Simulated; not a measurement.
# BaY2NiO5, PBE: a self-consistent calculation at fixed positions

Program: an electronic-structure code (development build), plane waves with its own PAW datasets. The cell is strained, with displaced atoms. It was generated, and needn't be a real material.

## Input

Lengths are in Å, energies in eV and positions fractional. Keys for the starting density, mixing and convergence are left out.

```yaml
crystal:
  lattice:
    - [0.006442, 5.925126, -0.036729]
    - [3.769325, 0.004206, 0.047021]
    - [1.817101, 3.000761, -5.477681]
  atoms:
    - { symbol: Ba, position: [0.534336, 0.036204, 0.993328] }
    - { symbol: "Y", position: [0.1726, 0.178846, 0.608672] }
    - { symbol: "Y", position: [0.798077, 0.838837, 0.384252] }
    - { symbol: Ni, position: [0.032433, 0.518958, 0.971145] }
    - { symbol: O, position: [0.385613, 0.688261, 0.664861] }
    - { symbol: O, position: [0.872129, 0.656059, 0.713185] }
    - { symbol: O, position: [0.600969, 0.367404, 0.297151] }
    - { symbol: O, position: [0.084235, 0.323399, 0.295987] }
    - { symbol: O, position: [0.043793, 0.998509, 0.959766] }
kpoints:
  mp_grid: { grid: [4, 5, 4], shift: [0.0, 0.0, 0.0] }
magnetization:
  spin_polarized: false
scf:
  occupations: { method: fermi_dirac }
  lower_state_search: "off"
hamiltonian:
  pseudopotentials: { kind: paw }
  xc: pbe
basis:
  ecutwfc: 420
```

## Result

- Free energy: -22333.8866 eV per cell, -2481.5430 eV per atom (its zero depends on the PAW datasets)
- Energy extrapolated to zero smearing: -22333.8056 eV per cell
- Valence electrons: 80
- k-points at the start of the run: 42
- Spin: not polarised

Electrons near each atom are the smooth valence density's integral over a sphere (radii in Å: Ba 1.40, Y 1.40, Ni 1.38, O 0.95). The spheres may overlap, only waves up to 11 Å⁻¹ are summed, and the values aren't ionic charges.

| Atom | Electrons |
|---|---|
| Ba 1 | 7.40 |
| Y 2 | 9.36 |
| Y 3 | 9.05 |
| Ni 4 | 18.21 |
| O 5 | 5.68 |
| O 6 | 5.67 |
| O 7 | 5.64 |
| O 8 | 5.66 |
| O 9 | 5.88 |

Long-wave Fourier components of the smooth valence density, as its integral over the cell times exp(-iG·r), in electrons:

| h k l | d, Å | Re | Im |
|---|---|---|---|
| 0 0 1 | 5.481 | 8.15 | 3.87 |
| 1 0 1 | 5.240 | 21.0 | 1.92 |
| 1 0 0 | 5.184 | 20.9 | -1.95 |
| 0 1 0 | 3.592 | -9.29 | 0.94 |
| 0 1 1 | 3.536 | -15.4 | -0.42 |
| 1 1 1 | 3.183 | -3.30 | 3.84 |
| 1 -1 0 | 3.176 | -1.65 | 1.32 |
| 1 0 2 | 3.128 | 2.13 | 2.33 |
| 1 0 -1 | 3.092 | 4.62 | -6.42 |
| 2 0 1 | 2.962 | 13.2 | -7.46 |
| 1 -1 1 | 2.783 | -17.3 | -4.80 |
| 1 1 0 | 2.770 | -16.7 | 1.29 |
| 0 0 2 | 2.741 | 7.21 | 6.04 |
| 1 1 2 | 2.735 | -18.8 | 1.25 |

This state isn't known to be the ground state.
